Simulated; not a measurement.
# Se16Mo8Ga2, PBE: a self-consistent calculation at fixed positions

Program: an electronic-structure code (development build), plane waves with its own PAW datasets. The cell is a crystal's, with a point defect. It was generated, and needn't be a real material.

## Input

Lengths are in Å, energies in eV and positions fractional. Keys for the starting density, mixing and convergence are left out.

```yaml
crystal:
  lattice:
    - [-5.034769, -0.01413, 5.027139]
    - [4.981528, 0.025921, 4.973898]
    - [0.040051, 10.059214, 0.011792]
  atoms:
    - { symbol: Se, position: [0.998011, 0.188709, 0.599638] }
    - { symbol: Mo, position: [0.508412, 0.691941, 0.105593] }
    - { symbol: Mo, position: [0.297704, 0.506701, 0.905252] }
    - { symbol: Mo, position: [0.83429, 0.004424, 0.397065] }
    - { symbol: Mo, position: [0.209578, 0.998399, 0.400652] }
    - { symbol: Mo, position: [0.702282, 0.519886, 0.900348] }
    - { symbol: Mo, position: [0.00379, 0.77091, 0.623101] }
    - { symbol: Mo, position: [0.503208, 0.300201, 0.09985] }
    - { symbol: Se, position: [0.009528, 0.708506, 0.358418] }
    - { symbol: Se, position: [0.489856, 0.225287, 0.857824] }
    - { symbol: Se, position: [0.269262, 0.974245, 0.630139] }
    - { symbol: Se, position: [0.782556, 0.480283, 0.139168] }
    - { symbol: Mo, position: [0.217124, 0.504811, 0.136545] }
    - { symbol: Se, position: [0.715881, 0.00899, 0.64683] }
    - { symbol: Se, position: [0.011345, 0.269388, 0.369782] }
    - { symbol: Se, position: [0.507508, 0.764632, 0.867895] }
    - { symbol: Se, position: [0.00297, 0.735189, 0.856186] }
    - { symbol: Se, position: [0.515191, 0.244767, 0.357544] }
    - { symbol: Se, position: [0.282926, 0.984148, 0.127567] }
    - { symbol: Se, position: [0.766999, 0.509357, 0.633512] }
    - { symbol: Se, position: [0.224653, 0.469638, 0.629007] }
    - { symbol: Se, position: [0.749235, 0.009202, 0.130969] }
    - { symbol: Se, position: [0.011132, 0.291283, 0.873285] }
    - { symbol: Se, position: [0.502298, 0.776387, 0.35886] }
    - { symbol: Ga, position: [0.015481, 0.012016, 0.988486] }
    - { symbol: Ga, position: [0.486399, 0.489589, 0.489606] }
kpoints:
  mp_grid: { grid: [3, 3, 2], shift: [0.0, 0.0, 0.0] }
magnetization:
  spin_polarized: false
scf:
  occupations: { method: fermi_dirac }
  lower_state_search: "off"
hamiltonian:
  pseudopotentials: { kind: paw }
  xc: pbe
basis:
  ecutwfc: 420
```

## Result

- Free energy: -134722.2079 eV per cell, -5181.6234 eV per atom (its zero depends on the PAW datasets)
- Energy extrapolated to zero smearing: -134722.0519 eV per cell
- Valence electrons: 394
- k-points at the start of the run: 10
- Spin: not polarised

Electrons near each atom are the smooth valence density's integral over a sphere (radii in Å: Se 1.40, Mo 1.40, Ga 1.40). The spheres may overlap, only waves up to 11 Å⁻¹ are summed, and the values aren't ionic charges.

| Atom | Electrons |
|---|---|
| Se 1 | 15.25 |
| Mo 2 | 13.00 |
| Mo 3 | 13.08 |
| Mo 4 | 12.89 |
| Mo 5 | 12.92 |
| Mo 6 | 13.00 |
| Mo 7 | 12.92 |
| Mo 8 | 12.92 |
| Se 9 | 15.19 |
| Se 10 | 15.19 |
| Se 11 | 15.34 |
| Se 12 | 15.35 |
| Mo 13 | 12.77 |
| Se 14 | 15.07 |
| Se 15 | 15.52 |
| Se 16 | 15.57 |
| Se 17 | 15.36 |
| Se 18 | 15.26 |
| Se 19 | 15.16 |
| Se 20 | 15.17 |
| Se 21 | 15.20 |
| Se 22 | 15.15 |
| Se 23 | 15.23 |
| Se 24 | 15.16 |
| Ga 25 | 12.40 |
| Ga 26 | 12.44 |

Long-wave Fourier components of the smooth valence density, as the integral over the cell of the density times exp(-iG·r), in electrons:

| h k l | d, Å | Re | Im |
|---|---|---|---|
| 0 0 1 | 10.059 | -0.68 | 3.20 |
| 1 0 0 | 7.115 | 5.66 | -2.02 |
| 0 1 0 | 7.039 | -2.83 | -2.57 |
| 1 0 -1 | 5.819 | -29.5 | -16.8 |
| 1 0 1 | 5.798 | -25.3 | 24.2 |
| 0 1 1 | 5.787 | -24.9 | -11.8 |
| 0 1 -1 | 5.748 | -19.9 | 20.0 |
| 0 0 2 | 5.029 | 17.6 | 1.65 |
| 1 -1 0 | 5.008 | 17.2 | -0.30 |
| 1 1 0 | 5.000 | 20.9 | -6.51 |
| 1 -1 -1 | 4.497 | 0.48 | -5.56 |
| 1 1 1 | 4.482 | -4.79 | -8.88 |
| 1 1 -1 | 4.473 | 2.16 | 6.37 |
| 1 -1 1 | 4.469 | -1.30 | 2.05 |

This state isn't known to be the ground state.
